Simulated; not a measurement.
# Si2Ag2Ho2, a composed functional: a self-consistent calculation at fixed positions

Program: an electronic-structure code (development build), plane waves with its own PAW datasets. The cell is a known structure type with other elements put in, at an estimated volume. It was generated, and needn't be a real material.

## Input

Lengths are in Å, energies in eV and positions fractional. Keys for the starting density, mixing and convergence are left out.

```yaml
crystal:
  lattice:
    - [2.192312, 3.79719, 0.0]
    - [-2.192312, 3.79719, 0.0]
    - [0.0, 0.0, 7.474031]
  atoms:
    - { symbol: Si, position: [0.3333, 0.3334, 0.75] }
    - { symbol: Si, position: [0.6666, 0.6667, 0.25] }
    - { symbol: Ag, position: [0.3333, 0.3334, 0.25] }
    - { symbol: Ag, position: [0.6666, 0.6667, 0.75] }
    - { symbol: Ho, position: [0.0, 0.0, 0.0] }
    - { symbol: Ho, position: [0.0, 0.0, 0.5] }
kpoints:
  mp_grid: { grid: [5, 5, 3], shift: [0.0, 0.0, 0.5] }
magnetization:
  spin_polarized: false
scf:
  occupations: { method: fermi_dirac, width: 0.0162 }
  lower_state_search: "off"
hamiltonian:
  pseudopotentials: { kind: paw }
  xc: { exchange: { rpbe: 0.55, slater: 0.45 }, correlation: vwn5 }
basis:
  ecutwfc: 420
```

## Result

- Free energy: -38934.6999 eV per cell, -6489.1167 eV per atom (its zero depends on the PAW datasets)
- Energy extrapolated to zero smearing: -38934.6596 eV per cell
- Valence electrons: 88
- k-points at the start of the run: 18
- Spin: not polarised

Electrons near each atom are the smooth valence density's integral over a sphere (radii in Å: Si 1.40, Ag 1.40, Ho 1.40). The spheres may overlap, only waves up to 11 Å⁻¹ are summed, and the values aren't ionic charges.

| Atom | Electrons |
|---|---|
| Si 1 | 3.39 |
| Si 2 | 3.39 |
| Ag 3 | 18.32 |
| Ag 4 | 18.32 |
| Ho 5 | 18.95 |
| Ho 6 | 18.95 |

Long-wave Fourier components of the smooth valence density, as the integral over the cell of the density times exp(-iG·r), in electrons:

| h k l | d, Å | Re | Im |
|---|---|---|---|
| 0 1 0 | 3.797 | 14.7 | 0.01 |
| 1 0 0 | 3.797 | 14.7 | -0.01 |
| 1 1 0 | 3.797 | 14.7 | 0.00 |
| 0 0 2 | 3.737 | -1.52 | 0.00 |
| 0 1 1 | 3.385 | -21.1 | 0.01 |
| 0 1 -1 | 3.385 | 21.1 | -0.01 |
| 1 0 1 | 3.385 | -21.1 | -0.01 |
| 1 0 -1 | 3.385 | 21.1 | 0.01 |
| 1 1 1 | 3.385 | 21.1 | 0.00 |
| 1 1 -1 | 3.385 | -21.1 | 0.00 |
| 0 1 2 | 2.663 | 37.1 | 0.00 |
| 0 1 -2 | 2.663 | 37.1 | 0.00 |
| 1 0 2 | 2.663 | 37.1 | 0.00 |
| 1 0 -2 | 2.663 | 37.1 | 0.00 |

This state isn't known to be the ground state. Spin polarisation was switched off, and a magnetic state may lie much lower.
